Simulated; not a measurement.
# CBr3In, PBE: a self-consistent calculation at fixed positions

Program: an electronic-structure code (development build), plane waves with its own PAW datasets. The cell is a known structure type with other elements put in, then strained and with its atoms displaced. It was generated, and needn't be a real material.

## Input

Lengths are in Å, energies in eV and positions fractional. Keys for the starting density, mixing and convergence are left out.

```yaml
crystal:
  lattice:
    - [5.301236, 0.032416, -0.063986]
    - [0.032416, 5.163469, 0.082153]
    - [-0.063986, 0.082153, 5.138203]
  atoms:
    - { symbol: C, position: [0.46173, 0.484814, 0.466901] }
    - { symbol: Br, position: [0.502635, 0.528658, 0.956878] }
    - { symbol: Br, position: [0.968565, 0.52939, 0.456904] }
    - { symbol: Br, position: [0.439671, 0.013566, 0.479802] }
    - { symbol: In, position: [0.952263, 0.015829, 0.006857] }
kpoints:
  mp_grid: { grid: [4, 4, 4], shift: [0.0, 0.0, 0.0] }
magnetization:
  spin_polarized: false
scf:
  occupations: { method: fermi_dirac, width: 0.0678 }
  lower_state_search: "off"
hamiltonian:
  pseudopotentials: { kind: paw }
  xc: pbe
basis:
  ecutwfc: 420
```

## Result

- Free energy: -14194.9389 eV per cell, -2838.9878 eV per atom (its zero depends on the PAW datasets)
- Energy extrapolated to zero smearing: -14194.9369 eV per cell
- Valence electrons: 38
- k-points at the start of the run: 36
- Spin: not polarised

Electrons near each atom are the smooth valence density's integral over a sphere (radii in Å: C 1.06, Br 1.40, In 1.40). The spheres may overlap, only waves up to 11 Å⁻¹ are summed, and the values aren't ionic charges.

| Atom | Electrons |
|---|---|
| C 1 | 2.94 |
| Br 2 | 5.93 |
| Br 3 | 5.93 |
| Br 4 | 5.93 |
| In 5 | 11.16 |

Long-wave Fourier components of the smooth valence density, as its integral over the cell times exp(-iG·r), in electrons:

| h k l | d, Å | Re | Im |
|---|---|---|---|
| 1 0 0 | 5.300 | 1.95 | 1.51 |
| 0 1 0 | 5.161 | 2.14 | 0.10 |
| 0 0 1 | 5.135 | 2.16 | -1.74 |
| 1 0 -1 | 3.735 | 6.93 | 5.42 |
| 1 1 0 | 3.722 | 7.16 | 0.65 |
| 0 1 1 | 3.700 | 7.18 | -0.65 |
| 1 -1 0 | 3.674 | 7.28 | 1.20 |
| 1 0 1 | 3.643 | 6.83 | 2.44 |
| 0 1 -1 | 3.583 | 7.34 | 0.01 |
| 1 -1 -1 | 3.046 | 13.3 | 4.36 |
| 1 1 1 | 3.022 | 13.9 | 2.27 |
| 1 1 -1 | 3.005 | 13.3 | 0.00 |
| 1 -1 1 | 2.933 | 11.8 | 6.17 |
| 2 0 0 | 2.650 | 12.8 | 6.84 |

This state isn't known to be the ground state.
